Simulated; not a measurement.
# AsAg2Sn2, PBE: a self-consistent calculation at fixed positions

Program: an electronic-structure code (development build), plane waves with its own PAW datasets. The cell is a known structure type with other elements put in, at an estimated volume. It was generated, and needn't be a real material.

## Input

Lengths are in Å, energies in eV and positions fractional. Keys for the starting density, mixing and convergence are left out.

```yaml
crystal:
  lattice:
    - [0.0, 4.566113, 0.0]
    - [4.566113, 0.0, 0.0]
    - [2.283056, 2.283056, -5.387254]
  atoms:
    - { symbol: As, position: [0.0, 0.0, 0.0] }
    - { symbol: Ag, position: [0.75, 0.25, 0.5] }
    - { symbol: Ag, position: [0.25, 0.75, 0.5] }
    - { symbol: Sn, position: [0.376, 0.376, 0.248] }
    - { symbol: Sn, position: [0.624, 0.624, 0.752] }
kpoints:
  mp_grid: { grid: [4, 4, 4], shift: [0.0, 0.0, 0.0] }
magnetization:
  spin_polarized: false
scf:
  occupations: { method: gaussian, width: 0.0527 }
  lower_state_search: "off"
hamiltonian:
  pseudopotentials: { kind: paw }
  xc: pbe
basis:
  ecutwfc: 420
```

## Result

- Free energy: -32083.2739 eV per cell, -6416.6548 eV per atom (its zero depends on the PAW datasets)
- Energy extrapolated to zero smearing: -32083.2714 eV per cell
- Valence electrons: 81
- k-points at the start of the run: 13
- Spin: not polarised

Electrons near each atom are the smooth valence density's integral over a sphere (radii in Å: As 1.40, Ag 1.40, Sn 1.40). The spheres may overlap, only waves up to 11 Å⁻¹ are summed, and the values aren't ionic charges.

| Atom | Electrons |
|---|---|
| As 1 | 13.58 |
| Ag 2 | 18.21 |
| Ag 3 | 18.21 |
| Sn 4 | 12.39 |
| Sn 5 | 12.39 |

Long-wave Fourier components of the smooth valence density, as its integral over the cell times exp(-iG·r), in electrons:

| h k l | d, Å | Re | Im |
|---|---|---|---|
| 0 0 1 | 5.387 | -19.7 | 0.00 |
| 0 1 0 | 4.204 | -2.64 | 0.00 |
| 0 1 1 | 4.204 | -2.64 | 0.00 |
| 1 0 0 | 4.204 | -2.64 | 0.00 |
| 1 0 1 | 4.204 | -2.64 | 0.00 |
| 1 -1 0 | 3.229 | 1.22 | 0.00 |
| 1 1 1 | 3.229 | 1.22 | 0.00 |
| 0 1 2 | 2.823 | 20.2 | 0.00 |
| 0 1 -1 | 2.823 | 20.2 | 0.00 |
| 1 0 2 | 2.823 | 20.2 | 0.00 |
| 1 0 -1 | 2.823 | 20.2 | 0.00 |
| 1 1 2 | 2.769 | 33.3 | 0.00 |
| 1 -1 1 | 2.769 | 33.3 | 0.00 |
| 1 -1 -1 | 2.769 | 33.3 | 0.00 |

This state isn't known to be the ground state.
